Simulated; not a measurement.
# YbGe, a composed functional: a self-consistent calculation at fixed positions

Program: an electronic-structure code (development build), plane waves with its own PAW datasets. The cell is a known structure type with other elements put in, at an estimated volume. It was generated, and needn't be a real material.

## Input

Lengths are in Å, energies in eV and positions fractional. Keys for the starting density, mixing and convergence are left out.

```yaml
crystal:
  lattice:
    - [0.0, 2.792281, 2.792281]
    - [2.792281, 0.0, 2.792281]
    - [2.792281, 2.792281, 0.0]
  atoms:
    - { symbol: Yb, position: [0.0, 0.0, 0.0] }
    - { symbol: Ge, position: [0.5, 0.5, 0.5] }
kpoints:
  mp_grid: { grid: [3, 3, 3], shift: [0, 0, 0] }
magnetization:
  spin_polarized: false
scf:
  occupations: { method: fermi_dirac }
hamiltonian:
  pseudopotentials: { kind: paw }
  xc:
    exchange: pbe
    correlation: pbe
    exx: { coeff: 0.143, omega: 0.305 }
basis:
  ecutwfc: 420
```

## Result

The hybrid ran on the mesh above. Its free energy and density were then corrected to a 6×6×6 mesh, by adding the change that a PBE run showed between the two meshes.

- Free energy: -18089.8813 eV per cell, -9044.9406 eV per atom (its zero depends on the PAW datasets)
- Valence electrons: 38
- k-points at the start of the run: 4
- Spin: not polarised

Electrons near each atom are the smooth valence density's integral over a sphere (radii in Å: Yb 1.40, Ge 1.40). The spheres may overlap, only waves up to 11 Å⁻¹ are summed, and the values aren't ionic charges.

| Atom | Electrons |
|---|---|
| Yb 1 | 22.18 |
| Ge 2 | 12.99 |

Long-wave Fourier components of the smooth valence density, as its integral over the cell times exp(-iG·r), in electrons:

| h k l | d, Å | Re | Im |
|---|---|---|---|
| 0 0 1 | 3.224 | 7.05 | 0.00 |
| 0 1 0 | 3.224 | 7.05 | 0.00 |
| 1 0 0 | 3.224 | 7.05 | 0.00 |
| 1 1 1 | 3.224 | 7.05 | 0.00 |
| 0 1 1 | 2.792 | 25.0 | 0.00 |
| 1 0 1 | 2.792 | 25.0 | 0.00 |
| 1 1 0 | 2.792 | 25.0 | 0.00 |
| 0 1 -1 | 1.974 | 19.0 | 0.00 |
| 1 0 -1 | 1.974 | 19.0 | 0.00 |
| 1 1 2 | 1.974 | 19.0 | 0.00 |
| 1 2 1 | 1.974 | 19.0 | 0.00 |
| 1 -1 0 | 1.974 | 19.0 | 0.00 |
| 2 1 1 | 1.974 | 19.0 | 0.00 |
| 0 1 2 | 1.684 | 3.36 | 0.00 |

This state isn't known to be the ground state.
